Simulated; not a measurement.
# ZrTe, PBE: a self-consistent calculation at fixed positions

Program: an electronic-structure code (development build), plane waves with its own PAW datasets. The cell is a known structure type with other elements put in, then strained and with its atoms displaced. It was generated, and needn't be a real material.

## Input

Lengths are in Å, energies in eV and positions fractional. Keys for the starting density, mixing and convergence are left out.

```yaml
crystal:
  lattice:
    - [0.015893, 3.018983, 3.027324]
    - [2.976691, 0.01289, 3.030326]
    - [2.997328, 3.042622, -0.007746]
  atoms:
    - { symbol: Zr, position: [0.028451, 0.978813, 0.010035] }
    - { symbol: Te, position: [0.483753, 0.51717, 0.520683] }
kpoints:
  mp_grid: { grid: [5, 5, 5], shift: [0.5, 0.5, 0.5] }
magnetization:
  spin_polarized: false
scf:
  occupations: { method: cold, width: 0.1745 }
  lower_state_search: "off"
hamiltonian:
  pseudopotentials: { kind: paw }
  xc: pbe
basis:
  ecutwfc: 420
```

## Result

- Free energy: -11164.6667 eV per cell, -5582.3334 eV per atom (its zero depends on the PAW datasets)
- Energy extrapolated to zero smearing: -11164.6630 eV per cell
- Valence electrons: 28
- k-points at the start of the run: 63
- Spin: not polarised

Electrons near each atom are the smooth valence density's integral over a sphere (radii in Å: Zr 1.40, Te 1.40). The spheres may overlap, only waves up to 11 Å⁻¹ are summed, and the values aren't ionic charges.

| Atom | Electrons |
|---|---|
| Zr 1 | 9.94 |
| Te 2 | 14.26 |

Long-wave Fourier components of the smooth valence density, as the integral over the cell of the density times exp(-iG·r), in electrons:

| h k l | d, Å | Re | Im |
|---|---|---|---|
| 0 0 1 | 3.498 | -3.63 | 0.95 |
| 1 1 1 | 3.486 | -3.65 | 0.69 |
| 0 1 0 | 3.466 | -3.70 | 2.09 |
| 1 0 0 | 3.461 | -3.75 | -2.34 |
| 1 1 0 | 3.033 | 15.4 | -0.33 |
| 1 0 1 | 3.024 | 15.2 | -1.69 |
| 0 1 1 | 2.979 | 14.8 | -1.76 |
| 0 1 -1 | 2.145 | 10.1 | 0.85 |
| 2 1 1 | 2.138 | 10.0 | -1.25 |
| 1 1 2 | 2.135 | 9.83 | -2.32 |
| 1 0 -1 | 2.127 | 9.87 | 1.08 |
| 1 2 1 | 2.123 | 9.84 | -1.48 |
| 1 -1 0 | 2.109 | 9.64 | 0.26 |
| 1 1 -1 | 1.830 | -2.56 | -0.61 |

This state isn't known to be the ground state.
